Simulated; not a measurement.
# Ag3I, PBE: a self-consistent calculation at fixed positions

Program: an electronic-structure code (development build), plane waves with its own PAW datasets. The cell is a crystal's, with a point defect. It was generated, and needn't be a real material.

## Input

Lengths are in Å, energies in eV and positions fractional. Keys for the starting density, mixing and convergence are left out.

```yaml
crystal:
  lattice:
    - [4.857198, -0.049964, -0.037592]
    - [-0.049964, 4.859746, -0.106359]
    - [-0.037592, -0.106359, 4.824531]
  atoms:
    - { symbol: Ag, position: [0.504104, 0.448843, 0.041665] }
    - { symbol: Ag, position: [0.087217, 0.477036, 0.366282] }
    - { symbol: Ag, position: [0.444636, 0.015393, 0.517995] }
    - { symbol: I, position: [0.108501, 0.067118, 0.967033] }
kpoints:
  mp_grid: { grid: [4, 4, 4], shift: [0.0, 0.0, 0.5] }
magnetization:
  spin_polarized: false
scf:
  occupations: { method: fermi_dirac }
  lower_state_search: "off"
hamiltonian:
  pseudopotentials: { kind: paw }
  xc: pbe
basis:
  ecutwfc: 420
```

## Result

- Free energy: -30282.4477 eV per cell, -7570.6119 eV per atom (its zero depends on the PAW datasets)
- Energy extrapolated to zero smearing: -30282.4396 eV per cell
- Valence electrons: 74
- k-points at the start of the run: 32
- Spin: not polarised

Electrons near each atom are the smooth valence density's integral over a sphere (radii in Å: Ag 1.40, I 1.40). The spheres may overlap, only waves up to 11 Å⁻¹ are summed, and the values aren't ionic charges.

| Atom | Electrons |
|---|---|
| Ag 1 | 17.97 |
| Ag 2 | 17.96 |
| Ag 3 | 17.88 |
| I 4 | 15.11 |

Long-wave Fourier components of the smooth valence density, as its integral over the cell times exp(-iG·r), in electrons:

| h k l | d, Å | Re | Im |
|---|---|---|---|
| 1 0 0 | 4.856 | -6.91 | -22.0 |
| 0 1 0 | 4.855 | -2.77 | -14.4 |
| 0 0 1 | 4.821 | 2.08 | -11.5 |
| 0 1 -1 | 3.499 | -5.64 | -23.6 |
| 1 -1 0 | 3.470 | 0.83 | -4.71 |
| 1 0 -1 | 3.449 | 3.59 | 7.72 |
| 1 1 0 | 3.398 | -7.72 | -3.96 |
| 1 0 1 | 3.394 | -2.97 | -1.92 |
| 0 1 1 | 3.348 | -8.51 | 11.0 |
| 1 -1 1 | 2.843 | 42.9 | -1.71 |
| 1 1 -1 | 2.834 | 27.8 | -9.91 |
| 1 -1 -1 | 2.790 | 30.8 | -10.8 |
| 1 1 1 | 2.724 | 39.6 | -0.19 |
| 2 0 0 | 2.428 | 25.1 | -11.1 |

This state isn't known to be the ground state.
